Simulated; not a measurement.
# Fe2Sn2B2, a composed functional: a self-consistent calculation at fixed positions

Program: an electronic-structure code (development build), plane waves with its own PAW datasets. The cell is a known structure type with other elements put in, then strained and with its atoms displaced. It was generated, and needn't be a real material.

## Input

Lengths are in Å, energies in eV and positions fractional. Keys for the starting density, mixing and convergence are left out.

```yaml
crystal:
  lattice:
    - [3.385813, 0.008736, 0.039375]
    - [1.673934, -7.307834, 0.027753]
    - [-0.03815, 0.003598, -3.373713]
  atoms:
    - { symbol: Fe, position: [0.883334, 0.18184, 0.745114] }
    - { symbol: Fe, position: [0.091646, 0.816292, 0.208667] }
    - { symbol: Sn, position: [0.277248, 0.388258, 0.261637] }
    - { symbol: Sn, position: [0.684901, 0.613285, 0.764301] }
    - { symbol: B, position: [0.427284, 0.062982, 0.212676] }
    - { symbol: B, position: [0.46932, 0.931644, 0.743057] }
kpoints:
  mp_grid: { grid: [5, 3, 5], shift: [0.0, 0.0, 0.0] }
magnetization:
  spin_polarized: false
scf:
  occupations: { method: fermi_dirac }
  lower_state_search: "off"
hamiltonian:
  pseudopotentials: { kind: paw }
  xc: { exchange: r2scan, correlation: pbe }
basis:
  ecutwfc: 500
```

## Result

- Free energy: -21354.5499 eV per cell, -3559.0916 eV per atom (its zero depends on the PAW datasets)
- Energy extrapolated to zero smearing: -21354.4544 eV per cell
- Valence electrons: 66
- k-points at the start of the run: 38
- Spin: not polarised

Electrons near each atom are the smooth valence density's integral over a sphere (radii in Å: Fe 1.40, Sn 1.40, B 1.15). The spheres may overlap, only waves up to 11 Å⁻¹ are summed, and the values aren't ionic charges.

| Atom | Electrons |
|---|---|
| Fe 1 | 15.48 |
| Fe 2 | 15.55 |
| Sn 3 | 12.44 |
| Sn 4 | 12.47 |
| B 5 | 2.68 |
| B 6 | 2.72 |

Long-wave Fourier components of the smooth valence density, as its integral over the cell times exp(-iG·r), in electrons:

| h k l | d, Å | Re | Im |
|---|---|---|---|
| 0 1 0 | 7.312 | -1.92 | 0.25 |
| 0 2 0 | 3.656 | -11.5 | -0.14 |
| 0 0 1 | 3.373 | 3.27 | 0.45 |
| 1 0 0 | 3.302 | 11.2 | -0.11 |
| 1 1 0 | 3.294 | 11.4 | -0.05 |
| 0 1 -1 | 3.066 | -7.75 | 3.45 |
| 0 1 1 | 3.060 | 10.2 | 4.16 |
| 1 -1 0 | 2.787 | 5.67 | 0.59 |
| 1 2 0 | 2.774 | 10.4 | 0.71 |
| 0 2 -1 | 2.482 | -28.3 | 1.08 |
| 0 2 1 | 2.476 | 25.4 | 0.66 |
| 0 3 0 | 2.437 | -11.6 | -0.40 |
| 1 0 -1 | 2.386 | 25.9 | 1.54 |
| 1 1 -1 | 2.384 | -19.5 | -1.98 |

This state isn't known to be the ground state.
